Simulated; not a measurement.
# CCl4, a composed functional: a self-consistent calculation at fixed positions

Program: an electronic-structure code (development build), plane waves with its own PAW datasets. The system is an isolated atom, molecule or cluster in a periodic box.

## Input

Lengths are in Å, energies in eV and positions fractional. Keys for the starting density, mixing and convergence are left out.

```yaml
crystal:
  lattice:
    - [11.444175, 0.0, 0.0]
    - [0.0, 11.453435, 0.0]
    - [0.0, 0.0, 10.730673]
  atoms:
    - { symbol: C, position: [0.51228809, 0.502011465, 0.505373277] }
    - { symbol: Cl, position: [0.375562588, 0.498364951, 0.43202141] }
    - { symbol: Cl, position: [0.530870171, 0.37525893, 0.594504261] }
    - { symbol: Cl, position: [0.520710313, 0.62474107, 0.599465595] }
    - { symbol: Cl, position: [0.624437412, 0.507544191, 0.400534405] }
kpoints:
  mp_grid: { grid: [1, 1, 1], shift: [0.0, 0.0, 0.0] }
magnetization:
  spin_polarized: false
scf:
  occupations: { method: gaussian, width: 0.0472 }
  lower_state_search: "off"
hamiltonian:
  pseudopotentials: { kind: paw }
  xc: { exchange: r2scan, correlation: pbe }
basis:
  ecutwfc: 500
```

## Result

- Free energy: -4587.2067 eV per cell, -917.4413 eV per atom (its zero depends on the PAW datasets)
- Energy extrapolated to zero smearing: -4587.2067 eV per cell
- Valence electrons: 32
- k-points at the start of the run: 1
- Spin: not polarised

Electrons near each atom are the smooth valence density's integral over a sphere (radii in Å: C 1.06, Cl 1.28). The spheres may overlap, only waves up to 11 Å⁻¹ are summed, and the values aren't ionic charges.

| Atom | Electrons |
|---|---|
| C 1 | 4.36 |
| Cl 2 | 6.40 |
| Cl 3 | 6.41 |
| Cl 4 | 6.43 |
| Cl 5 | 6.46 |

Long-wave Fourier components of the smooth valence density, as its integral over the cell times exp(-iG·r), in electrons:

| h k l | d, Å | Re | Im |
|---|---|---|---|
| 0 1 0 | 11.453 | -26.6 | 0.29 |
| 1 0 0 | 11.444 | -26.4 | 2.42 |
| 0 0 1 | 10.731 | -26.0 | 1.10 |
| 1 1 0 | 8.095 | 21.5 | -1.97 |
| 1 -1 0 | 8.095 | 21.5 | -1.47 |
| 0 1 1 | 7.831 | 21.7 | 0.84 |
| 0 1 -1 | 7.831 | 21.7 | -1.14 |
| 1 0 1 | 7.828 | 21.0 | -4.22 |
| 1 0 -1 | 7.828 | 21.8 | 1.20 |
| 1 1 1 | 6.463 | -17.5 | 2.03 |
| 1 1 -1 | 6.463 | -17.7 | 0.17 |
| 1 -1 1 | 6.463 | -17.5 | 1.25 |
| 1 -1 -1 | 6.463 | -17.6 | 0.45 |
| 0 2 0 | 5.727 | 14.7 | -0.50 |

This state isn't known to be the ground state.
